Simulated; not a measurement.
# F6NaMnCs2, PBE: a self-consistent calculation at fixed positions

Program: an electronic-structure code (development build), plane waves with its own PAW datasets. The cell is strained, with displaced atoms. It was generated, and needn't be a real material.

## Input

Lengths are in Å, energies in eV and positions fractional. Keys for the starting density, mixing and convergence are left out.

```yaml
crystal:
  lattice:
    - [-0.031647, 4.290852, 4.176431]
    - [4.24703, -0.058338, 4.203121]
    - [4.43966, 4.510173, -0.250968]
  atoms:
    - { symbol: F, position: [0.776175, 0.214972, 0.220872] }
    - { symbol: F, position: [0.220674, 0.786347, 0.209] }
    - { symbol: F, position: [0.215264, 0.784763, 0.785459] }
    - { symbol: F, position: [0.778425, 0.215286, 0.790264] }
    - { symbol: F, position: [0.206296, 0.19979, 0.800124] }
    - { symbol: F, position: [0.777785, 0.782071, 0.22186] }
    - { symbol: Na, position: [0.497723, 0.49556, 0.500227] }
    - { symbol: Mn, position: [0.004617, 0.995234, 0.993632] }
    - { symbol: Cs, position: [0.232587, 0.255644, 0.247145] }
    - { symbol: Cs, position: [0.744062, 0.745525, 0.753325] }
kpoints:
  mp_grid: { grid: [4, 4, 4], shift: [0.0, 0.0, 0.5] }
magnetization:
  spin_polarized: false
scf:
  occupations: { method: fermi_dirac }
  lower_state_search: "off"
hamiltonian:
  pseudopotentials: { kind: paw }
  xc: pbe
basis:
  ecutwfc: 420
```

## Result

- Free energy: -21585.3157 eV per cell, -2158.5316 eV per atom (its zero depends on the PAW datasets)
- Energy extrapolated to zero smearing: -21585.1273 eV per cell
- Valence electrons: 84
- k-points at the start of the run: 32
- Spin: not polarised

Electrons near each atom are the smooth valence density's integral over a sphere (radii in Å: F 0.96, Na 1.40, Mn 1.40, Cs 1.40). The spheres may overlap, only waves up to 11 Å⁻¹ are summed, and the values aren't ionic charges.

| Atom | Electrons |
|---|---|
| F 1 | 6.71 |
| F 2 | 6.71 |
| F 3 | 6.74 |
| F 4 | 6.71 |
| F 5 | 6.77 |
| F 6 | 6.72 |
| Na 7 | 8.19 |
| Mn 8 | 16.03 |
| Cs 9 | 6.72 |
| Cs 10 | 6.72 |

Long-wave Fourier components of the smooth valence density, as its integral over the cell times exp(-iG·r), in electrons:

| h k l | d, Å | Re | Im |
|---|---|---|---|
| 0 0 1 | 5.298 | 14.5 | 0.17 |
| 0 1 0 | 4.996 | 13.6 | 0.35 |
| 1 0 0 | 4.959 | 13.1 | -0.16 |
| 1 1 1 | 4.906 | 13.4 | 0.33 |
| 1 0 1 | 4.421 | 23.1 | -0.73 |
| 0 1 1 | 4.353 | 23.0 | 1.13 |
| 1 1 0 | 4.305 | 23.5 | -1.26 |
| 0 1 -1 | 3.184 | 15.5 | -0.87 |
| 1 1 2 | 3.156 | 14.8 | 1.31 |
| 1 0 -1 | 3.140 | 14.6 | -1.82 |
| 1 -1 0 | 3.050 | 13.8 | -0.66 |
| 2 1 1 | 2.993 | 13.7 | 0.81 |
| 1 2 1 | 2.987 | 14.2 | 0.50 |
| 1 0 2 | 2.743 | 1.22 | 0.06 |

This state isn't known to be the ground state.
